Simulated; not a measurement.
# Fe3CeAl2, a composed functional: a self-consistent calculation at fixed positions

Program: an electronic-structure code (development build), plane waves with its own PAW datasets. The cell is a known structure type with other elements put in, then strained and with its atoms displaced. It was generated, and needn't be a real material.

## Input

Lengths are in Å, energies in eV and positions fractional. Keys for the starting density, mixing and convergence are left out.

```yaml
crystal:
  lattice:
    - [5.282687, 0.014417, -0.002546]
    - [-2.628858, 4.546856, -0.001717]
    - [-0.001802, -0.002443, 3.730941]
  atoms:
    - { symbol: Fe, position: [0.489613, 0.992152, 0.482674] }
    - { symbol: Fe, position: [0.50438, 0.49903, 0.503958] }
    - { symbol: Fe, position: [0.997572, 0.485037, 0.492026] }
    - { symbol: Ce, position: [0.987748, 0.96169, 0.006309] }
    - { symbol: Al, position: [0.326545, 0.647898, 0.00712] }
    - { symbol: Al, position: [0.659656, 0.3454, 0.028279] }
kpoints:
  mp_grid: { grid: [4, 4, 5], shift: [0.5, 0.5, 0.5] }
magnetization:
  spin_polarized: false
scf:
  occupations: { method: fermi_dirac }
  lower_state_search: "off"
hamiltonian:
  pseudopotentials: { kind: paw }
  xc: { exchange: rpw86, correlation: none }
basis:
  ecutwfc: 420
```

## Result

- Free energy: -21032.5590 eV per cell, -3505.4265 eV per atom (its zero depends on the PAW datasets)
- Energy extrapolated to zero smearing: -21032.3777 eV per cell
- Valence electrons: 66
- k-points at the start of the run: 40
- Spin: not polarised

Electrons near each atom are the smooth valence density's integral over a sphere (radii in Å: Fe 1.40, Ce 1.40, Al 1.40). The spheres may overlap, only waves up to 11 Å⁻¹ are summed, and the values aren't ionic charges.

| Atom | Electrons |
|---|---|
| Fe 1 | 15.93 |
| Fe 2 | 16.07 |
| Fe 3 | 15.98 |
| Ce 4 | 9.43 |
| Al 5 | 2.76 |
| Al 6 | 2.83 |

Long-wave Fourier components of the smooth valence density, as its integral over the cell times exp(-iG·r), in electrons:

| h k l | d, Å | Re | Im |
|---|---|---|---|
| 1 0 0 | 4.580 | -7.63 | 0.22 |
| 1 -1 0 | 4.559 | -7.43 | -0.90 |
| 0 1 0 | 4.554 | -8.09 | 1.12 |
| 0 0 1 | 3.731 | -29.9 | -2.27 |
| 1 0 -1 | 2.895 | 14.9 | 0.27 |
| 1 0 1 | 2.891 | 14.9 | 0.83 |
| 0 1 -1 | 2.888 | 14.8 | 2.63 |
| 1 -1 -1 | 2.888 | 15.0 | -3.00 |
| 1 -1 1 | 2.887 | 14.8 | 0.95 |
| 0 1 1 | 2.884 | 14.8 | 0.55 |
| 2 -1 0 | 2.641 | -6.56 | 1.92 |
| 1 1 0 | 2.639 | -6.62 | -1.46 |
| 1 -2 0 | 2.626 | -7.02 | -2.38 |
| 2 0 0 | 2.290 | 30.7 | 1.35 |

This state isn't known to be the ground state.
